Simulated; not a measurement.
# Zn4Ni, a composed functional: a self-consistent calculation at fixed positions

Program: an electronic-structure code (development build), plane waves with its own PAW datasets. The cell is a known structure type with other elements put in, at an estimated volume. It was generated, and needn't be a real material.

## Input

Lengths are in Å, energies in eV and positions fractional. Keys for the starting density, mixing and convergence are left out.

```yaml
crystal:
  lattice:
    - [3.34567004, 3.51318576, 0.0]
    - [3.34567004, -3.51318576, 0.0]
    - [0.0, 0.0, -3.00430993]
  atoms:
    - { symbol: Zn, position: [0.1894, 0.8106, 0.5] }
    - { symbol: Zn, position: [0.8106, 0.1894, 0.5] }
    - { symbol: Ni, position: [0.0, 0.0, 0.0], spin: 2.0 }
    - { symbol: Zn, position: [0.2852, 0.2852, 0.0] }
    - { symbol: Zn, position: [0.7148, 0.7148, 0.0] }
kpoints:
  mp_grid: { grid: [2, 2, 4], shift: [0, 0, 0] }
magnetization:
  spin_polarized: true
scf:
  occupations: { method: fermi_dirac }
hamiltonian:
  pseudopotentials: { kind: paw }
  xc: { exchange: pbe, correlation: pbe, exx: { coeff: 0.434 } }
basis:
  ecutwfc: 420
```

## Result

The hybrid ran on the mesh above. Its free energy and density were then corrected to a 4×4×6 mesh, by adding the change that a PBE run showed between the two meshes.

- Free energy: -19107.1446 eV per cell, -3821.4289 eV per atom (its zero depends on the PAW datasets)
- Valence electrons: 66
- k-points at the start of the run: 9
- Spin: collinear, with every site's spin moment under 0.01 μB

Electrons near each atom are the smooth valence density's integral over a sphere (radii in Å: Zn 1.40, Ni 1.38). The spheres may overlap, only waves up to 11 Å⁻¹ are summed, and the values aren't ionic charges.

| Atom | Electrons |
|---|---|
| Zn 1 | 12.00 |
| Zn 2 | 12.00 |
| Ni 3 | 19.99 |
| Zn 4 | 11.76 |
| Zn 5 | 11.76 |

Long-wave Fourier components of the smooth valence density, as its integral over the cell times exp(-iG·r), in electrons:

| h k l | d, Å | Re | Im |
|---|---|---|---|
| 0 1 0 | 4.846 | 19.3 | 0.00 |
| 1 0 0 | 4.846 | 19.3 | 0.00 |
| 1 -1 0 | 3.513 | 19.9 | 0.00 |
| 1 1 0 | 3.346 | 16.3 | 0.00 |
| 0 0 1 | 3.004 | 13.9 | 0.00 |
| 0 1 1 | 2.553 | 3.58 | 0.00 |
| 0 1 -1 | 2.553 | 3.58 | 0.00 |
| 1 0 1 | 2.553 | 3.58 | 0.00 |
| 1 0 -1 | 2.553 | 3.58 | 0.00 |
| 0 2 0 | 2.423 | -12.0 | 0.00 |
| 2 0 0 | 2.423 | -12.0 | 0.00 |
| 1 -1 1 | 2.283 | 36.1 | 0.00 |
| 1 -1 -1 | 2.283 | 36.1 | 0.00 |
| 1 1 1 | 2.235 | -15.1 | 0.00 |

This state isn't known to be the ground state.
